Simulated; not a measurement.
# MnO3Pb, PBEsol: a self-consistent calculation at fixed positions

Program: an electronic-structure code (development build), plane waves with its own PAW datasets. The cell is a known structure type with other elements put in, at an estimated volume. It was generated, and needn't be a real material.

## Input

Lengths are in Å, energies in eV and positions fractional. Keys for the starting density, mixing and convergence are left out.

```yaml
crystal:
  lattice:
    - [3.85001215, 0.0, 0.0]
    - [0.0, 3.85001215, 0.0]
    - [0.0, 0.0, 3.8823248]
  atoms:
    - { symbol: Mn, position: [0.5, 0.5, 0.51] }
    - { symbol: O, position: [0.5, 0.0, 0.479] }
    - { symbol: O, position: [0.0, 0.5, 0.479] }
    - { symbol: O, position: [0.5, 0.5, 0.978] }
    - { symbol: Pb, position: [0.0, 0.0, 0.0] }
kpoints:
  mp_grid: { grid: [5, 5, 5], shift: [0.0, 0.0, 0.5] }
magnetization:
  spin_polarized: false
scf:
  occupations: { method: gaussian, width: 0.0178 }
  lower_state_search: "off"
hamiltonian:
  pseudopotentials: { kind: paw }
  xc: pbesol
basis:
  ecutwfc: 420
```

## Result

- Free energy: -17304.8155 eV per cell, -3460.9631 eV per atom (its zero depends on the PAW datasets)
- Energy extrapolated to zero smearing: -17304.8139 eV per cell
- Valence electrons: 47
- k-points at the start of the run: 18
- Spin: not polarised

Electrons near each atom are the smooth valence density's integral over a sphere (radii in Å: Mn 1.40, O 0.95, Pb 1.40). The spheres may overlap, only waves up to 11 Å⁻¹ are summed, and the values aren't ionic charges.

| Atom | Electrons |
|---|---|
| Mn 1 | 15.71 |
| O 2 | 5.62 |
| O 3 | 5.62 |
| O 4 | 5.63 |
| Pb 5 | 11.79 |

Long-wave Fourier components of the smooth valence density, as the integral over the cell of the density times exp(-iG·r), in electrons:

| h k l | d, Å | Re | Im |
|---|---|---|---|
| 0 0 1 | 3.882 | -7.40 | 0.12 |
| 0 1 0 | 3.850 | -7.45 | 0.00 |
| 1 0 0 | 3.850 | -7.45 | 0.00 |
| 0 1 1 | 2.734 | 12.2 | -1.20 |
| 0 1 -1 | 2.734 | 12.2 | 1.20 |
| 1 0 1 | 2.734 | 12.2 | -1.20 |
| 1 0 -1 | 2.734 | 12.2 | 1.20 |
| 1 1 0 | 2.722 | 12.2 | 0.00 |
| 1 -1 0 | 2.722 | 12.2 | 0.00 |
| 1 1 1 | 2.229 | 7.09 | 1.93 |
| 1 1 -1 | 2.229 | 7.09 | -1.93 |
| 1 -1 1 | 2.229 | 7.09 | 1.93 |
| 1 -1 -1 | 2.229 | 7.09 | -1.93 |
| 0 0 2 | 1.941 | 19.4 | 1.37 |

This state isn't known to be the ground state. Spin polarisation was switched off, and a magnetic state may lie much lower.
